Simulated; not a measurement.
# Tl3AsS3, revPBE: a self-consistent calculation at fixed positions

Program: an electronic-structure code (development build), plane waves with its own PAW datasets. The cell matches entry 9011432 of the Crystallography Open Database, at 0.992 times its volume per atom.

## Input

Lengths are in Å, energies in eV and positions fractional. Keys for the starting density, mixing and convergence are left out.

```yaml
crystal:
  lattice:
    - [5.980339, 0.0, 0.0]
    - [-1.635356, 5.752392, 0.0]
    - [-1.635356, -2.165077, 5.3294]
  atoms:
    - { symbol: Tl, position: [0.9957, 0.9957, 0.6088] }
    - { symbol: Tl, position: [0.6088, 0.9957, 0.9957] }
    - { symbol: Tl, position: [0.9957, 0.6088, 0.9957] }
    - { symbol: As, position: [0.4458, 0.4458, 0.4458] }
    - { symbol: S, position: [0.431, 0.431, 0.067] }
    - { symbol: S, position: [0.067, 0.431, 0.431] }
    - { symbol: S, position: [0.431, 0.067, 0.431] }
kpoints:
  mp_grid: { grid: [4, 4, 4], shift: [0.0, 0.0, 0.0] }
magnetization:
  spin_polarized: false
scf:
  occupations: { method: fermi_dirac, width: 0.1386 }
  lower_state_search: "off"
hamiltonian:
  pseudopotentials: { kind: paw }
  xc: revpbe
basis:
  ecutwfc: 420
```

## Result

- Free energy: -41940.4509 eV per cell, -5991.4930 eV per atom (its zero depends on the PAW datasets)
- Energy extrapolated to zero smearing: -41940.4471 eV per cell
- Valence electrons: 72
- k-points at the start of the run: 13
- Spin: not polarised

Electrons near each atom are the smooth valence density's integral over a sphere (radii in Å: Tl 1.40, As 1.40, S 1.32). The spheres may overlap, only waves up to 11 Å⁻¹ are summed, and the values aren't ionic charges.

| Atom | Electrons |
|---|---|
| Tl 1 | 11.18 |
| Tl 2 | 11.18 |
| Tl 3 | 11.18 |
| As 4 | 14.30 |
| S 5 | 5.33 |
| S 6 | 5.33 |
| S 7 | 5.33 |

Long-wave Fourier components of the smooth valence density, as its integral over the cell times exp(-iG·r), in electrons:

| h k l | d, Å | Re | Im |
|---|---|---|---|
| 1 0 0 | 5.329 | -3.75 | -3.02 |
| 0 0 1 | 5.329 | -3.75 | -3.02 |
| 0 1 0 | 5.329 | -3.75 | -3.02 |
| 1 0 -1 | 4.772 | 6.01 | 0.00 |
| 0 1 -1 | 4.772 | 6.01 | 0.00 |
| 1 -1 0 | 4.772 | 6.01 | 0.00 |
| 1 -1 1 | 3.555 | -21.8 | 1.64 |
| 1 1 -1 | 3.555 | -21.8 | 1.64 |
| 1 -1 -1 | 3.555 | -21.8 | -1.64 |
| 1 1 0 | 3.212 | -0.37 | 18.1 |
| 1 0 1 | 3.212 | -0.37 | 18.1 |
| 0 1 1 | 3.212 | -0.37 | 18.1 |
| 2 0 -1 | 2.851 | -8.48 | -10.2 |
| 2 -1 0 | 2.851 | -8.48 | -10.2 |

This state isn't known to be the ground state.
